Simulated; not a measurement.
# PrB12, PBE: a self-consistent calculation at fixed positions

Program: an electronic-structure code (development build), plane waves with its own PAW datasets. The cell is a known structure type with other elements put in, then strained and with its atoms displaced. It was generated, and needn't be a real material.

## Input

Lengths are in Å, energies in eV and positions fractional. Keys for the starting density, mixing and convergence are left out.

```yaml
crystal:
  lattice:
    - [-0.078966, 3.856044, 3.975109]
    - [3.652287, -0.035609, 3.931753]
    - [3.586751, 3.747151, 0.029927]
  atoms:
    - { symbol: Pr, position: [0.000186, 0.990786, 0.987473] }
    - { symbol: B, position: [0.827002, 0.512798, 0.508989] }
    - { symbol: B, position: [0.830754, 0.526622, 0.149119] }
    - { symbol: B, position: [0.491676, 0.829109, 0.155445] }
    - { symbol: B, position: [0.517874, 0.83784, 0.510684] }
    - { symbol: B, position: [0.154294, 0.504298, 0.514336] }
    - { symbol: B, position: [0.553105, 0.136814, 0.491347] }
    - { symbol: B, position: [0.476567, 0.147719, 0.86914] }
    - { symbol: B, position: [0.169633, 0.483729, 0.807623] }
    - { symbol: B, position: [0.171026, 0.863283, 0.499487] }
    - { symbol: B, position: [0.479771, 0.520435, 0.825569] }
    - { symbol: B, position: [0.502697, 0.504821, 0.163168] }
    - { symbol: B, position: [0.824255, 0.185423, 0.496465] }
kpoints:
  mp_grid: { grid: [4, 4, 4], shift: [0.5, 0.0, 0.5] }
magnetization:
  spin_polarized: false
scf:
  occupations: { method: fermi_dirac }
  lower_state_search: "off"
hamiltonian:
  pseudopotentials: { kind: paw }
  xc: pbe
basis:
  ecutwfc: 420
```

## Result

- Free energy: -8806.2536 eV per cell, -677.4041 eV per atom (its zero depends on the PAW datasets)
- Energy extrapolated to zero smearing: -8806.1185 eV per cell
- Valence electrons: 49
- k-points at the start of the run: 32
- Spin: not polarised

Electrons near each atom are the smooth valence density's integral over a sphere (radii in Å: Pr 1.40, B 1.15). The spheres may overlap, only waves up to 11 Å⁻¹ are summed, and the values aren't ionic charges.

| Atom | Electrons |
|---|---|
| Pr 1 | 10.61 |
| B 2 | 3.38 |
| B 3 | 3.25 |
| B 4 | 3.53 |
| B 5 | 3.45 |
| B 6 | 3.34 |
| B 7 | 3.37 |
| B 8 | 3.29 |
| B 9 | 3.55 |
| B 10 | 3.16 |
| B 11 | 3.30 |
| B 12 | 3.30 |
| B 13 | 3.34 |

Long-wave Fourier components of the smooth valence density, as its integral over the cell times exp(-iG·r), in electrons:

| h k l | d, Å | Re | Im |
|---|---|---|---|
| 1 0 0 | 4.478 | 2.27 | 0.41 |
| 0 1 0 | 4.414 | 2.89 | 1.23 |
| 1 1 1 | 4.350 | 2.42 | 0.35 |
| 0 0 1 | 4.308 | 2.52 | 1.08 |
| 1 1 0 | 3.938 | 6.74 | -0.22 |
| 1 0 1 | 3.817 | 7.38 | 0.03 |
| 0 1 1 | 3.657 | 6.74 | 0.56 |
| 2 1 1 | 2.767 | 1.61 | 1.51 |
| 0 1 -1 | 2.715 | 1.39 | 0.41 |
| 1 -1 0 | 2.693 | 1.04 | 0.28 |
| 1 0 -1 | 2.684 | 0.47 | -1.34 |
| 1 2 1 | 2.676 | 1.00 | 1.56 |
| 1 1 2 | 2.591 | 0.67 | 0.74 |
| 2 1 0 | 2.374 | 5.80 | 0.24 |

This state isn't known to be the ground state.
